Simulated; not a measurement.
# Br3S4, r2SCAN: a self-consistent calculation at fixed positions

Program: an electronic-structure code (development build), plane waves with its own PAW datasets. The cell is a crystal's, with a point defect. It was generated, and needn't be a real material.

## Input

Lengths are in Å, energies in eV and positions fractional. Keys for the starting density, mixing and convergence are left out.

```yaml
crystal:
  lattice:
    - [-13.530451, 0.400054, -0.299873]
    - [0.158947, -3.316455, 2.696306]
    - [-0.042355, 3.370513, 2.766267]
  atoms:
    - { symbol: Br, position: [0.842047, 0.88055, 0.056558] }
    - { symbol: Br, position: [0.164165, 0.037348, 0.904143] }
    - { symbol: Br, position: [0.3366, 0.575503, 0.417155] }
    - { symbol: S, position: [0.944176, 0.256367, 0.392077] }
    - { symbol: S, position: [0.046352, 0.388878, 0.123981] }
    - { symbol: S, position: [0.543654, 0.662259, 0.859273] }
    - { symbol: S, position: [0.459576, 0.923869, 0.685175] }
kpoints:
  mp_grid: { grid: [2, 4, 4], shift: [0.0, 0.5, 0.0] }
magnetization:
  spin_polarized: false
scf:
  occupations: { method: fermi_dirac, width: 0.0694 }
  lower_state_search: "off"
hamiltonian:
  pseudopotentials: { kind: paw }
  xc: r2scan
basis:
  ecutwfc: 500
```

## Result

- Free energy: -12001.0429 eV per cell, -1714.4347 eV per atom (its zero depends on the PAW datasets)
- Energy extrapolated to zero smearing: -12001.0170 eV per cell
- Valence electrons: 45
- k-points at the start of the run: 16
- Spin: not polarised

Electrons near each atom are the smooth valence density's integral over a sphere (radii in Å: Br 1.40, S 1.32). The spheres may overlap, only waves up to 11 Å⁻¹ are summed, and the values aren't ionic charges.

| Atom | Electrons |
|---|---|
| Br 1 | 6.02 |
| Br 2 | 6.00 |
| Br 3 | 6.01 |
| S 4 | 5.42 |
| S 5 | 5.44 |
| S 6 | 5.37 |
| S 7 | 5.39 |

Long-wave Fourier components of the smooth valence density, as its integral over the cell times exp(-iG·r), in electrons:

| h k l | d, Å | Re | Im |
|---|---|---|---|
| 1 0 0 | 13.502 | 3.42 | -5.43 |
| 2 0 0 | 6.751 | 8.80 | 5.64 |
| 3 0 0 | 4.501 | -5.69 | 0.89 |
| 0 0 1 | 4.273 | 4.70 | 0.12 |
| 0 1 0 | 4.180 | 1.93 | 2.85 |
| 1 0 1 | 4.078 | 6.47 | -6.32 |
| 1 -1 0 | 4.077 | 3.21 | 12.1 |
| 1 0 -1 | 4.069 | 3.18 | 11.9 |
| 1 1 0 | 3.915 | 0.18 | -8.16 |
| 2 -1 0 | 3.674 | 0.40 | 1.73 |
| 2 0 1 | 3.617 | 3.99 | -5.04 |
| 2 0 -1 | 3.604 | -5.36 | -8.54 |
| 2 1 0 | 3.445 | -5.07 | -1.98 |
| 4 0 0 | 3.376 | -1.46 | -2.43 |

This state isn't known to be the ground state.
